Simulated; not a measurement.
# Ir4Th2, PBE: a self-consistent calculation at fixed positions

Program: an electronic-structure code (development build), plane waves with its own PAW datasets. The cell is a known structure type with other elements put in, then strained and with its atoms displaced. It was generated, and needn't be a real material.

## Input

Lengths are in Å, energies in eV and positions fractional. Keys for the starting density, mixing and convergence are left out.

```yaml
crystal:
  lattice:
    - [0.184205, 3.988641, 4.057715]
    - [4.04231, 0.102562, 4.139358]
    - [4.040603, 4.068577, 0.104269]
  atoms:
    - { symbol: Ir, position: [0.607315, 0.622985, 0.62149] }
    - { symbol: Ir, position: [0.161464, 0.585856, 0.636013] }
    - { symbol: Ir, position: [0.609205, 0.641344, 0.125159] }
    - { symbol: Ir, position: [0.655432, 0.121644, 0.609432] }
    - { symbol: Th, position: [0.020047, 0.979937, 0.992593] }
    - { symbol: Th, position: [0.23808, 0.263049, 0.234359] }
kpoints:
  mp_grid: { grid: [4, 4, 4], shift: [0.0, 0.5, 0.5] }
magnetization:
  spin_polarized: false
scf:
  occupations: { method: fermi_dirac }
  lower_state_search: "off"
hamiltonian:
  pseudopotentials: { kind: paw }
  xc: pbe
basis:
  ecutwfc: 420
```

## Result

- Free energy: -74212.4529 eV per cell, -12368.7422 eV per atom (its zero depends on the PAW datasets)
- Energy extrapolated to zero smearing: -74212.3564 eV per cell
- Valence electrons: 92
- k-points at the start of the run: 32
- Spin: not polarised

Electrons near each atom are the smooth valence density's integral over a sphere (radii in Å: Ir 1.40, Th 1.40). The spheres may overlap, only waves up to 11 Å⁻¹ are summed, and the values aren't ionic charges.

| Atom | Electrons |
|---|---|
| Ir 1 | 15.90 |
| Ir 2 | 15.95 |
| Ir 3 | 15.89 |
| Ir 4 | 15.88 |
| Th 5 | 8.55 |
| Th 6 | 8.57 |

Long-wave Fourier components of the smooth valence density, as its integral over the cell times exp(-iG·r), in electrons:

| h k l | d, Å | Re | Im |
|---|---|---|---|
| 1 1 1 | 4.759 | -15.3 | -9.00 |
| 0 0 1 | 4.597 | -11.5 | 11.7 |
| 0 1 0 | 4.596 | -13.4 | 11.2 |
| 1 0 0 | 4.473 | -13.6 | 8.60 |
| 1 1 0 | 4.043 | 3.42 | -0.05 |
| 1 0 1 | 3.974 | 2.98 | -2.00 |
| 0 1 1 | 3.943 | 2.30 | 0.99 |
| 1 2 1 | 2.891 | 6.68 | 0.46 |
| 1 1 2 | 2.865 | 6.69 | -1.46 |
| 2 1 1 | 2.840 | 6.84 | -1.04 |
| 0 1 -1 | 2.829 | 6.04 | 4.19 |
| 1 0 -1 | 2.760 | 5.82 | -1.90 |
| 1 -1 0 | 2.737 | 6.85 | 8.51 |
| 2 2 1 | 2.474 | 13.5 | -13.2 |

This state isn't known to be the ground state.
